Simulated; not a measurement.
# Bi4Cl4Ge4, a composed functional: a self-consistent calculation at fixed positions

Program: an electronic-structure code (development build), plane waves with its own PAW datasets. The cell is a known structure type with other elements put in, at an estimated volume. It was generated, and needn't be a real material.

## Input

Lengths are in Å, energies in eV and positions fractional. Keys for the starting density, mixing and convergence are left out.

```yaml
crystal:
  lattice:
    - [7.670771, 0.0, 0.0]
    - [0.0, 9.832533, 0.0]
    - [0.0, 0.0, 3.984816]
  atoms:
    - { symbol: Bi, position: [0.14, 0.138, 0.25] }
    - { symbol: Bi, position: [0.86, 0.862, 0.75] }
    - { symbol: Bi, position: [0.64, 0.362, 0.25] }
    - { symbol: Bi, position: [0.36, 0.638, 0.75] }
    - { symbol: Cl, position: [0.5, 0.79, 0.25] }
    - { symbol: Cl, position: [0.5, 0.21, 0.75] }
    - { symbol: Cl, position: [0.0, 0.71, 0.25] }
    - { symbol: Cl, position: [0.0, 0.29, 0.75] }
    - { symbol: Ge, position: [0.77, 0.04, 0.25] }
    - { symbol: Ge, position: [0.23, 0.96, 0.75] }
    - { symbol: Ge, position: [0.27, 0.46, 0.25] }
    - { symbol: Ge, position: [0.73, 0.54, 0.75] }
kpoints:
  mp_grid: { grid: [3, 2, 5], shift: [0.0, 0.0, 0.0] }
magnetization:
  spin_polarized: false
scf:
  occupations: { method: methfessel_paxton, width: 0.03 }
  lower_state_search: "off"
hamiltonian:
  pseudopotentials: { kind: paw }
  xc:
    exchange: { pbe: { weight: 1.0, kappa: 0.917, mu: 0.2753 } }
    correlation: pbesol
basis:
  ecutwfc: 420
```

## Result

- Free energy: -71746.4473 eV per cell, -5978.8706 eV per atom (its zero depends on the PAW datasets)
- Energy extrapolated to zero smearing: -71746.4469 eV per cell
- Valence electrons: 144
- k-points at the start of the run: 12
- Spin: not polarised

Electrons near each atom are the smooth valence density's integral over a sphere (radii in Å: Bi 1.40, Cl 1.28, Ge 1.40). The spheres may overlap, only waves up to 11 Å⁻¹ are summed, and the values aren't ionic charges.

| Atom | Electrons |
|---|---|
| Bi 1 | 12.82 |
| Bi 2 | 12.82 |
| Bi 3 | 12.82 |
| Bi 4 | 12.82 |
| Cl 5 | 6.25 |
| Cl 6 | 6.25 |
| Cl 7 | 6.25 |
| Cl 8 | 6.25 |
| Ge 9 | 12.68 |
| Ge 10 | 12.68 |
| Ge 11 | 12.68 |
| Ge 12 | 12.68 |

Long-wave Fourier components of the smooth valence density, as its integral over the cell times exp(-iG·r), in electrons:

| h k l | d, Å | Re | Im |
|---|---|---|---|
| 1 1 0 | 6.048 | 20.7 | 0.00 |
| 1 -1 0 | 6.048 | 20.7 | 0.00 |
| 0 2 0 | 4.916 | 15.2 | 0.00 |
| 1 2 0 | 4.139 | -9.91 | 0.00 |
| 1 -2 0 | 4.139 | 9.91 | 0.00 |
| 2 0 0 | 3.835 | -31.1 | 0.00 |
| 0 1 1 | 3.693 | -22.2 | 0.00 |
| 0 1 -1 | 3.693 | 22.2 | 0.00 |
| 2 1 0 | 3.573 | -25.1 | 0.00 |
| 2 -1 0 | 3.573 | 25.1 | 0.00 |
| 1 1 1 | 3.328 | 21.6 | 0.00 |
| 1 1 -1 | 3.328 | -21.6 | 0.00 |
| 1 -1 1 | 3.328 | 21.6 | 0.00 |
| 1 -1 -1 | 3.328 | -21.6 | 0.00 |

This state isn't known to be the ground state.
